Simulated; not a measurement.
# Si4Ce2, r2SCAN: a self-consistent calculation at fixed positions

Program: an electronic-structure code (development build), plane waves with its own PAW datasets. The cell is strained, with displaced atoms. It was generated, and needn't be a real material.

## Input

Lengths are in Å, energies in eV and positions fractional. Keys for the starting density, mixing and convergence are left out.

```yaml
crystal:
  lattice:
    - [-0.023422, 4.00205, 0.014914]
    - [4.0107, -0.023422, 0.035821]
    - [1.933994, 1.964481, -6.726349]
  atoms:
    - { symbol: Si, position: [0.40453, 0.390674, 0.197785] }
    - { symbol: Si, position: [0.142884, 0.632082, 0.684089] }
    - { symbol: Si, position: [0.341143, 0.850246, 0.339077] }
    - { symbol: Si, position: [0.579642, 0.610336, 0.820425] }
    - { symbol: Ce, position: [0.040936, 0.999207, 0.994904] }
    - { symbol: Ce, position: [0.775648, 0.271943, 0.497858] }
kpoints:
  mp_grid: { grid: [5, 5, 3], shift: [0.5, 0.0, 0.5] }
magnetization:
  spin_polarized: false
scf:
  occupations: { method: gaussian, width: 0.2181 }
  lower_state_search: standard
hamiltonian:
  pseudopotentials: { kind: paw }
  xc: r2scan
basis:
  ecutwfc: 500
```

## Result

- Free energy: -15738.5913 eV per cell, -2623.0986 eV per atom (its zero depends on the PAW datasets)
- Energy extrapolated to zero smearing: -15738.5132 eV per cell
- Valence electrons: 40
- k-points at the start of the run: 38
- Spin: not polarised

Electrons near each atom are the smooth valence density's integral over a sphere (radii in Å: Si 1.40, Ce 1.40). The spheres may overlap, only waves up to 11 Å⁻¹ are summed, and the values aren't ionic charges.

| Atom | Electrons |
|---|---|
| Si 1 | 3.87 |
| Si 2 | 3.97 |
| Si 3 | 3.93 |
| Si 4 | 3.87 |
| Ce 5 | 9.46 |
| Ce 6 | 9.52 |

Long-wave Fourier components of the smooth valence density, as its integral over the cell times exp(-iG·r), in electrons:

| h k l | d, Å | Re | Im |
|---|---|---|---|
| 0 0 1 | 6.751 | -0.60 | 0.27 |
| 0 1 0 | 3.863 | 2.52 | -3.53 |
| 1 0 0 | 3.845 | 4.29 | 1.52 |
| 1 0 1 | 3.829 | 2.39 | -4.50 |
| 0 1 1 | 3.825 | 3.89 | 3.41 |
| 0 0 2 | 3.375 | 7.07 | 1.04 |
| 0 1 -1 | 3.021 | 5.97 | 4.92 |
| 1 0 -1 | 3.002 | 3.95 | -6.04 |
| 1 0 2 | 2.979 | 5.54 | 3.44 |
| 0 1 2 | 2.968 | 4.17 | -3.88 |
| 1 -1 0 | 2.849 | -0.18 | -0.89 |
| 1 1 1 | 2.816 | 0.12 | 0.20 |
| 1 -1 1 | 2.632 | 7.65 | -0.87 |
| 1 -1 -1 | 2.618 | 8.05 | -0.99 |

This state isn't known to be the ground state.
